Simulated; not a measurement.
# Y3Os6Si6, r2SCAN: a self-consistent calculation at fixed positions

Program: an electronic-structure code (development build), plane waves with its own PAW datasets. The cell is a slab in vacuum. It was generated, and needn't be a real material.

## Input

Lengths are in Å, energies in eV and positions fractional. Keys for the starting density, mixing and convergence are left out.

```yaml
crystal:
  lattice:
    - [5.624775, 0.0, 0.0]
    - [-2.572175, -4.94996, 0.0]
    - [0.0, 0.0, 18.784528]
  atoms:
    - { symbol: "Y", position: [0.413351, 0.407216, 0.114638] }
    - { symbol: "Y", position: [0.895599, 0.901969, 0.273081] }
    - { symbol: "Y", position: [0.381946, 0.366473, 0.434157] }
    - { symbol: Os, position: [0.902742, 0.377442, 0.044359] }
    - { symbol: Os, position: [0.361374, 0.875033, 0.198101] }
    - { symbol: Os, position: [0.92577, 0.366652, 0.350302] }
    - { symbol: Os, position: [0.341902, 0.87832, 0.037569] }
    - { symbol: Os, position: [0.910156, 0.364514, 0.202259] }
    - { symbol: Os, position: [0.398698, 0.864232, 0.3423] }
    - { symbol: Si, position: [0.041269, 0.770044, 0.114337] }
    - { symbol: Si, position: [0.538891, 0.261141, 0.259879] }
    - { symbol: Si, position: [0.078162, 0.738426, 0.413996] }
    - { symbol: Si, position: [0.824475, 0.996582, 0.121522] }
    - { symbol: Si, position: [0.283089, 0.519232, 0.276454] }
    - { symbol: Si, position: [0.800199, 0.977805, 0.420782] }
kpoints:
  mp_grid: { grid: [4, 4, 1], shift: [0.0, 0.5, 0.0] }
magnetization:
  spin_polarized: false
scf:
  occupations: { method: fermi_dirac, width: 0.061 }
  lower_state_search: "off"
hamiltonian:
  pseudopotentials: { kind: paw }
  xc: r2scan
basis:
  ecutwfc: 500
```

## Result

- Free energy: -83796.5195 eV per cell, -5586.4346 eV per atom (its zero depends on the PAW datasets)
- Energy extrapolated to zero smearing: -83796.4611 eV per cell
- Valence electrons: 153
- k-points at the start of the run: 8
- Spin: not polarised

Electrons near each atom are the smooth valence density's integral over a sphere (radii in Å: Y 1.40, Os 1.40, Si 1.40). The spheres may overlap, only waves up to 11 Å⁻¹ are summed, and the values aren't ionic charges.

| Atom | Electrons |
|---|---|
| Y 1 | 8.83 |
| Y 2 | 9.00 |
| Y 3 | 8.73 |
| Os 4 | 14.77 |
| Os 5 | 15.32 |
| Os 6 | 15.36 |
| Os 7 | 14.84 |
| Os 8 | 15.33 |
| Os 9 | 15.53 |
| Si 10 | 4.85 |
| Si 11 | 4.36 |
| Si 12 | 4.27 |
| Si 13 | 3.85 |
| Si 14 | 4.80 |
| Si 15 | 3.55 |

Long-wave Fourier components of the smooth valence density, as its integral over the cell times exp(-iG·r), in electrons:

| h k l | d, Å | Re | Im |
|---|---|---|---|
| 0 0 1 | 18.785 | 17.1 | -103 |
| 0 0 2 | 9.392 | -13.1 | -3.23 |
| 0 0 3 | 6.261 | 18.8 | -22.8 |
| 1 0 0 | 4.991 | 4.89 | -11.8 |
| 0 1 0 | 4.950 | -2.21 | -2.76 |
| 1 0 1 | 4.824 | -3.08 | -7.14 |
| 1 0 -1 | 4.824 | 7.41 | 2.45 |
| 1 -1 0 | 4.788 | -50.3 | 8.19 |
| 0 1 1 | 4.787 | -0.23 | 0.63 |
| 0 1 -1 | 4.787 | 0.58 | 1.90 |
| 0 0 4 | 4.696 | -2.84 | -11.5 |
| 1 -1 1 | 4.639 | -11.1 | 28.7 |
| 1 -1 -1 | 4.639 | -26.9 | -38.1 |
| 1 0 2 | 4.407 | -6.51 | -4.97 |

This state isn't known to be the ground state.
